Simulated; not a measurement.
# Pb4Ca2, PBE: a self-consistent calculation at fixed positions

Program: an electronic-structure code (development build), plane waves with its own PAW datasets. The cell is a known structure type with other elements put in, then strained and with its atoms displaced. It was generated, and needn't be a real material.

## Input

Lengths are in Å, energies in eV and positions fractional. Keys for the starting density, mixing and convergence are left out.

```yaml
crystal:
  lattice:
    - [4.935787, 0.038868, 0.008352]
    - [-2.434233, 4.232779, 0.009488]
    - [0.012534, 0.023677, 7.378031]
  atoms:
    - { symbol: Pb, position: [0.32427, 0.665323, 0.273523] }
    - { symbol: Pb, position: [0.601792, 0.296434, 0.746541] }
    - { symbol: Ca, position: [0.004155, 0.056758, 0.984326] }
    - { symbol: Ca, position: [0.995029, 0.993842, 0.461019] }
    - { symbol: Pb, position: [0.271545, 0.673332, 0.761737] }
    - { symbol: Pb, position: [0.639246, 0.331823, 0.235558] }
kpoints:
  mp_grid: { grid: [4, 4, 3], shift: [0.5, 0.5, 0.0] }
magnetization:
  spin_polarized: false
scf:
  occupations: { method: fermi_dirac }
  lower_state_search: "off"
hamiltonian:
  pseudopotentials: { kind: paw }
  xc: pbe
basis:
  ecutwfc: 420
```

## Result

- Free energy: -51258.5738 eV per cell, -8543.0956 eV per atom (its zero depends on the PAW datasets)
- Energy extrapolated to zero smearing: -51258.5138 eV per cell
- Valence electrons: 76
- k-points at the start of the run: 24
- Spin: not polarised

Electrons near each atom are the smooth valence density's integral over a sphere (radii in Å: Pb 1.40, Ca 1.40). The spheres may overlap, only waves up to 11 Å⁻¹ are summed, and the values aren't ionic charges.

| Atom | Electrons |
|---|---|
| Pb 1 | 12.27 |
| Pb 2 | 12.26 |
| Ca 3 | 8.53 |
| Ca 4 | 8.53 |
| Pb 5 | 12.27 |
| Pb 6 | 12.27 |

Long-wave Fourier components of the smooth valence density, as its integral over the cell times exp(-iG·r), in electrons:

| h k l | d, Å | Re | Im |
|---|---|---|---|
| 0 0 1 | 7.378 | 0.16 | -1.13 |
| 1 0 0 | 4.298 | -6.11 | -5.23 |
| 0 1 0 | 4.252 | -3.77 | -3.05 |
| 1 -1 0 | 4.239 | -6.65 | -2.31 |
| 1 0 1 | 3.724 | 2.88 | 1.05 |
| 1 0 -1 | 3.704 | -2.25 | 0.28 |
| 0 1 1 | 3.694 | 0.61 | -2.44 |
| 0 0 2 | 3.689 | -23.3 | 6.31 |
| 1 -1 -1 | 3.676 | -2.38 | 4.24 |
| 1 -1 1 | 3.675 | 1.91 | -2.50 |
| 0 1 -1 | 3.674 | -1.05 | -4.81 |
| 1 0 2 | 2.808 | 27.6 | 6.88 |
| 0 1 2 | 2.795 | 17.5 | 1.81 |
| 1 0 -2 | 2.791 | 19.6 | -0.16 |

This state isn't known to be the ground state.
